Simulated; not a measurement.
# I2NCa4, PBE: a self-consistent calculation at fixed positions

Program: an electronic-structure code (development build), plane waves with its own PAW datasets. The cell is a crystal's, with a point defect. It was generated, and needn't be a real material.

## Input

Lengths are in Å, energies in eV and positions fractional. Keys for the starting density, mixing and convergence are left out.

```yaml
crystal:
  lattice:
    - [1.917185, 3.290464, -0.018008]
    - [-2.006305, 3.341918, 0.02766]
    - [-0.261277, 0.031879, 22.242992]
  atoms:
    - { symbol: I, position: [0.38698, 0.260116, 0.747653] }
    - { symbol: I, position: [0.70062, 0.643092, 0.248847] }
    - { symbol: "N", position: [0.978941, 0.012027, 0.505795] }
    - { symbol: Ca, position: [0.306434, 0.324464, 0.079237] }
    - { symbol: Ca, position: [0.680141, 0.604747, 0.586028] }
    - { symbol: Ca, position: [0.337733, 0.286284, 0.420511] }
    - { symbol: Ca, position: [0.694074, 0.666362, 0.919066] }
kpoints:
  mp_grid: { grid: [5, 5, 1], shift: [0.0, 0.5, 0.0] }
magnetization:
  spin_polarized: false
scf:
  occupations: { method: fermi_dirac }
  lower_state_search: "off"
hamiltonian:
  pseudopotentials: { kind: paw }
  xc: pbe
basis:
  ecutwfc: 420
```

## Result

- Free energy: -22677.6340 eV per cell, -3239.6620 eV per atom (its zero depends on the PAW datasets)
- Energy extrapolated to zero smearing: -22677.5390 eV per cell
- Valence electrons: 79
- k-points at the start of the run: 13
- Spin: not polarised

Electrons near each atom are the smooth valence density's integral over a sphere (radii in Å: I 1.40, N 1.02, Ca 1.40). The spheres may overlap, only waves up to 11 Å⁻¹ are summed, and the values aren't ionic charges.

| Atom | Electrons |
|---|---|
| I 1 | 15.00 |
| I 2 | 14.99 |
| N 3 | 4.39 |
| Ca 4 | 8.28 |
| Ca 5 | 8.28 |
| Ca 6 | 8.27 |
| Ca 7 | 8.29 |

Long-wave Fourier components of the smooth valence density, as its integral over the cell times exp(-iG·r), in electrons:

| h k l | d, Å | Re | Im |
|---|---|---|---|
| 0 0 1 | 22.238 | -4.95 | 0.62 |
| 0 0 2 | 11.119 | -8.20 | -1.37 |
| 0 0 3 | 7.413 | -3.68 | 0.60 |
| 0 0 4 | 5.560 | 19.7 | 1.06 |
| 0 0 5 | 4.448 | -4.41 | -0.76 |
| 0 0 6 | 3.706 | -45.5 | -1.27 |
| 0 1 0 | 3.415 | -15.8 | -5.08 |
| 0 1 1 | 3.387 | 6.49 | 6.72 |
| 0 1 -1 | 3.365 | -13.4 | -1.98 |
| 1 0 0 | 3.337 | -17.8 | 4.14 |
| 1 1 0 | 3.315 | -22.3 | -2.02 |
| 1 0 -1 | 3.309 | -9.17 | 4.13 |
| 1 0 1 | 3.291 | 4.71 | -5.15 |
| 0 1 2 | 3.285 | 4.36 | 3.03 |

This state isn't known to be the ground state.
